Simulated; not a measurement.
# Sr2O6NH3, a composed functional: a self-consistent calculation at fixed positions

Program: an electronic-structure code (development build), plane waves with its own PAW datasets. The cell is a slab in vacuum. It was generated, and needn't be a real material.

## Input

Lengths are in Å, energies in eV and positions fractional. Keys for the starting density, mixing and convergence are left out.

```yaml
crystal:
  lattice:
    - [6.734139, 0.0, 0.0]
    - [-0.08047, -3.412577, 0.0]
    - [0.0, 0.0, 15.394194]
  atoms:
    - { symbol: Sr, position: [0.788331, 0.958254, 0.10191] }
    - { symbol: Sr, position: [0.792136, 0.915415, 0.34383] }
    - { symbol: O, position: [0.37103, 0.920156, 0.302063] }
    - { symbol: O, position: [0.405463, 0.959197, 0.153666] }
    - { symbol: O, position: [0.094936, 0.934919, 0.22366] }
    - { symbol: "N", position: [0.294968, 0.950808, 0.223742] }
    - { symbol: O, position: [0.731444, 0.457921, 0.218023] }
    - { symbol: O, position: [0.076901, 0.468222, 0.054547] }
    - { symbol: O, position: [0.569843, 0.477964, 0.019061] }
    - { symbol: H, position: [0.591303, 0.455621, 0.228469] }
    - { symbol: H, position: [0.133368, 0.457231, 0.108445] }
    - { symbol: H, position: [0.129208, 0.432703, 0.336745] }
kpoints:
  mp_grid: { grid: [3, 5, 1], shift: [0.0, 0.5, 0.0] }
magnetization:
  spin_polarized: false
scf:
  occupations: { method: fermi_dirac }
  lower_state_search: "off"
hamiltonian:
  pseudopotentials: { kind: paw }
  xc: { exchange: { b88: 0.24, rpw86: 0.76 }, correlation: lda }
basis:
  ecutwfc: 420
```

## Result

- Free energy: -11155.0629 eV per cell, -929.5886 eV per atom (its zero depends on the PAW datasets)
- Energy extrapolated to zero smearing: -11154.8832 eV per cell
- Valence electrons: 64
- k-points at the start of the run: 8
- Spin: not polarised

Electrons near each atom are the smooth valence density's integral over a sphere (radii in Å: Sr 1.40, O 0.95, N 1.02, H 0.66). The spheres may overlap, only waves up to 11 Å⁻¹ are summed, and the values aren't ionic charges.

| Atom | Electrons |
|---|---|
| Sr 1 | 8.07 |
| Sr 2 | 7.99 |
| O 3 | 5.83 |
| O 4 | 5.81 |
| O 5 | 5.79 |
| N 6 | 6.04 |
| O 7 | 5.89 |
| O 8 | 5.73 |
| O 9 | 5.28 |
| H 10 | 1.10 |
| H 11 | 1.22 |
| H 12 | 0.55 |

Long-wave Fourier components of the smooth valence density, as its integral over the cell times exp(-iG·r), in electrons:

| h k l | d, Å | Re | Im |
|---|---|---|---|
| 0 0 1 | 15.394 | 19.0 | -45.8 |
| 0 0 2 | 7.697 | -13.5 | -13.0 |
| 1 0 0 | 6.732 | -1.21 | 5.25 |
| 1 0 1 | 6.168 | 0.53 | 1.85 |
| 1 0 -1 | 6.168 | -2.67 | 0.90 |
| 0 0 3 | 5.131 | 4.74 | -0.18 |
| 1 0 2 | 5.067 | 0.25 | 4.27 |
| 1 0 -2 | 5.067 | 1.98 | 5.18 |
| 1 0 3 | 4.081 | 6.85 | -0.11 |
| 1 0 -3 | 4.081 | -7.41 | 7.34 |
| 0 0 4 | 3.849 | 3.48 | -8.17 |
| 0 1 0 | 3.413 | 9.87 | 6.87 |
| 2 0 0 | 3.366 | -7.41 | 0.86 |
| 1 0 4 | 3.341 | 0.76 | -8.22 |

This state isn't known to be the ground state.
